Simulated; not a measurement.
# SiSb6W2, r2SCAN: a self-consistent calculation at fixed positions

Program: an electronic-structure code (development build), plane waves with its own PAW datasets. The cell is a known structure type with other elements put in, at an estimated volume. It was generated, and needn't be a real material.

## Input

Lengths are in Å, energies in eV and positions fractional. Keys for the starting density, mixing and convergence are left out.

```yaml
crystal:
  lattice:
    - [7.61503076, 0.0, 0.0]
    - [-3.80751487, 6.59481431, 0.0]
    - [0.0, 0.0, 6.30619667]
  atoms:
    - { symbol: Si, position: [0.0, 0.0, 0.0] }
    - { symbol: Sb, position: [0.136, 0.864, 0.2] }
    - { symbol: Sb, position: [0.136, 0.272, 0.2] }
    - { symbol: Sb, position: [0.728, 0.864, 0.2] }
    - { symbol: Sb, position: [0.864, 0.136, 0.8] }
    - { symbol: Sb, position: [0.272, 0.136, 0.8] }
    - { symbol: Sb, position: [0.864, 0.728, 0.8] }
    - { symbol: W, position: [0.33333, 0.66667, 0.25] }
    - { symbol: W, position: [0.66667, 0.33333, 0.75] }
kpoints:
  mp_grid: { grid: [3, 3, 3], shift: [0.0, 0.0, 0.5] }
magnetization:
  spin_polarized: false
scf:
  occupations: { method: methfessel_paxton, width: 0.0539 }
  lower_state_search: "off"
hamiltonian:
  pseudopotentials: { kind: paw }
  xc: r2scan
basis:
  ecutwfc: 500
```

## Result

- Free energy: -60405.7128 eV per cell, -6711.7459 eV per atom (its zero depends on the PAW datasets)
- Energy extrapolated to zero smearing: -60405.7127 eV per cell
- Valence electrons: 122
- k-points at the start of the run: 7
- Spin: not polarised

Electrons near each atom are the smooth valence density's integral over a sphere (radii in Å: Si 1.40, Sb 1.40, W 1.40). The spheres may overlap, only waves up to 11 Å⁻¹ are summed, and the values aren't ionic charges.

| Atom | Electrons |
|---|---|
| Si 1 | 5.75 |
| Sb 2 | 13.42 |
| Sb 3 | 13.42 |
| Sb 4 | 13.42 |
| Sb 5 | 13.42 |
| Sb 6 | 13.42 |
| Sb 7 | 13.42 |
| W 8 | 12.21 |
| W 9 | 12.21 |

Long-wave Fourier components of the smooth valence density, as its integral over the cell times exp(-iG·r), in electrons:

| h k l | d, Å | Re | Im |
|---|---|---|---|
| 0 1 0 | 6.595 | 21.9 | 0.00 |
| 1 0 0 | 6.595 | 21.9 | 0.00 |
| 1 -1 0 | 6.595 | 21.9 | 0.00 |
| 0 0 1 | 6.306 | 27.3 | 0.00 |
| 0 1 1 | 4.558 | 39.9 | 0.00 |
| 0 1 -1 | 4.558 | -18.6 | 0.00 |
| 1 0 1 | 4.558 | -18.6 | 0.00 |
| 1 0 -1 | 4.558 | 39.9 | 0.00 |
| 1 -1 1 | 4.558 | 39.9 | 0.00 |
| 1 -1 -1 | 4.558 | -18.6 | 0.00 |
| 1 1 0 | 3.808 | 5.77 | 0.00 |
| 2 -1 0 | 3.808 | 5.77 | 0.00 |
| 1 -2 0 | 3.808 | 5.77 | 0.00 |
| 0 2 0 | 3.297 | -29.8 | 0.00 |

This state isn't known to be the ground state.
